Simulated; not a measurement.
# RbHgF3, r2SCAN: a self-consistent calculation at fixed positions

Program: an electronic-structure code (development build), plane waves with its own PAW datasets. The cell is strained, with displaced atoms. It was generated, and needn't be a real material.

## Input

Lengths are in Å, energies in eV and positions fractional. Keys for the starting density, mixing and convergence are left out.

```yaml
crystal:
  lattice:
    - [4.521855, 0.076548, -0.048785]
    - [0.076548, 4.338355, -0.052759]
    - [-0.048785, -0.052759, 4.615062]
  atoms:
    - { symbol: Rb, position: [0.984146, 0.032164, 0.989912] }
    - { symbol: Hg, position: [0.485168, 0.503634, 0.533104] }
    - { symbol: F, position: [0.001144, 0.506671, 0.496447] }
    - { symbol: F, position: [0.4978, 0.000415, 0.505622] }
    - { symbol: F, position: [0.46184, 0.502152, 0.97741] }
kpoints:
  mp_grid: { grid: [4, 4, 4], shift: [0.0, 0.5, 0.0] }
magnetization:
  spin_polarized: false
scf:
  occupations: { method: cold, width: 0.1567 }
  lower_state_search: "off"
hamiltonian:
  pseudopotentials: { kind: paw }
  xc: r2scan
basis:
  ecutwfc: 500
```

## Result

- Free energy: -19536.8319 eV per cell, -3907.3664 eV per atom (its zero depends on the PAW datasets)
- Energy extrapolated to zero smearing: -19536.8319 eV per cell
- Valence electrons: 50
- k-points at the start of the run: 32
- Spin: not polarised

Electrons near each atom are the smooth valence density's integral over a sphere (radii in Å: Rb 1.40, Hg 1.40, F 0.96). The spheres may overlap, only waves up to 11 Å⁻¹ are summed, and the values aren't ionic charges.

| Atom | Electrons |
|---|---|
| Rb 1 | 7.44 |
| Hg 2 | 18.58 |
| F 3 | 6.71 |
| F 4 | 6.72 |
| F 5 | 6.73 |

Long-wave Fourier components of the smooth valence density, as the integral over the cell of the density times exp(-iG·r), in electrons:

| h k l | d, Å | Re | Im |
|---|---|---|---|
| 0 0 1 | 4.613 | -16.0 | 4.66 |
| 1 0 0 | 4.519 | -15.9 | -2.52 |
| 0 1 0 | 4.336 | -16.1 | -0.50 |
| 1 0 -1 | 3.262 | 11.5 | 3.97 |
| 0 1 -1 | 3.196 | 11.6 | 1.55 |
| 1 0 1 | 3.195 | 12.1 | -3.11 |
| 1 1 0 | 3.183 | 11.7 | 1.95 |
| 0 1 1 | 3.124 | 11.3 | -4.16 |
| 1 -1 0 | 3.076 | 11.0 | 3.87 |
| 1 1 -1 | 2.660 | 8.02 | -3.35 |
| 1 1 1 | 2.582 | 7.26 | 2.93 |
| 1 -1 1 | 2.562 | 6.89 | 4.29 |
| 1 -1 -1 | 2.557 | 7.87 | -1.77 |
| 0 0 2 | 2.307 | 25.1 | -2.40 |

This state isn't known to be the ground state.
